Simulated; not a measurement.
# Te2O6Na4, r2SCAN: a self-consistent calculation at fixed positions

Program: an electronic-structure code (development build), plane waves with its own PAW datasets. The cell is a known structure type with other elements put in, at an estimated volume. It was generated, and needn't be a real material.

## Input

Lengths are in Å, energies in eV and positions fractional. Keys for the starting density, mixing and convergence are left out.

```yaml
crystal:
  lattice:
    - [0.0, 6.428604, 0.0]
    - [5.568965, -3.214302, 0.0]
    - [0.0, 0.0, -5.136476]
  atoms:
    - { symbol: Te, position: [0.166, 0.0, 0.437] }
    - { symbol: Te, position: [0.834, 0.0, 0.937] }
    - { symbol: O, position: [0.416, 0.26, 0.5] }
    - { symbol: O, position: [0.584, 0.74, 0.0] }
    - { symbol: O, position: [0.156, 0.74, 0.5] }
    - { symbol: O, position: [0.844, 0.26, 0.0] }
    - { symbol: Na, position: [0.505, 0.332, 0.0] }
    - { symbol: Na, position: [0.495, 0.668, 0.5] }
    - { symbol: Na, position: [0.173, 0.668, 0.0] }
    - { symbol: Na, position: [0.827, 0.332, 0.5] }
    - { symbol: O, position: [0.077, 0.0, 0.105] }
    - { symbol: O, position: [0.923, 0.0, 0.605] }
kpoints:
  mp_grid: { grid: [3, 3, 4], shift: [0.0, 0.0, 0.0] }
magnetization:
  spin_polarized: false
scf:
  occupations: { method: methfessel_paxton, width: 0.0305 }
  lower_state_search: "off"
hamiltonian:
  pseudopotentials: { kind: paw }
  xc: r2scan
basis:
  ecutwfc: 500
```

## Result

- Free energy: -23344.2080 eV per cell, -1945.3507 eV per atom (its zero depends on the PAW datasets)
- Energy extrapolated to zero smearing: -23344.2079 eV per cell
- Valence electrons: 104
- k-points at the start of the run: 12
- Spin: not polarised

Electrons near each atom are the smooth valence density's integral over a sphere (radii in Å: Te 1.40, O 0.95, Na 1.40). The spheres may overlap, only waves up to 11 Å⁻¹ are summed, and the values aren't ionic charges.

| Atom | Electrons |
|---|---|
| Te 1 | 16.75 |
| Te 2 | 16.75 |
| O 3 | 5.94 |
| O 4 | 5.94 |
| O 5 | 5.94 |
| O 6 | 5.94 |
| Na 7 | 8.31 |
| Na 8 | 8.31 |
| Na 9 | 8.31 |
| Na 10 | 8.31 |
| O 11 | 6.07 |
| O 12 | 6.07 |

Long-wave Fourier components of the smooth valence density, as the integral over the cell of the density times exp(-iG·r), in electrons:

| h k l | d, Å | Re | Im |
|---|---|---|---|
| 0 1 0 | 5.569 | 20.2 | 0.00 |
| 1 0 0 | 5.568 | 10.9 | 0.00 |
| 1 -1 0 | 5.568 | 10.9 | 0.00 |
| 1 0 1 | 3.775 | -10.2 | 15.0 |
| 1 0 -1 | 3.775 | 10.2 | 15.0 |
| 1 -1 1 | 3.775 | -10.2 | 15.0 |
| 1 -1 -1 | 3.775 | 10.2 | 15.0 |
| 1 1 0 | 3.215 | 35.9 | 0.00 |
| 1 -2 0 | 3.215 | 35.9 | 0.00 |
| 2 -1 0 | 3.214 | -33.5 | 0.00 |
| 0 2 0 | 2.784 | -4.68 | 0.00 |
| 2 0 0 | 2.784 | 3.00 | 0.00 |
| 2 -2 0 | 2.784 | 3.00 | 0.00 |
| 1 1 1 | 2.725 | -8.14 | 19.2 |

This state isn't known to be the ground state.
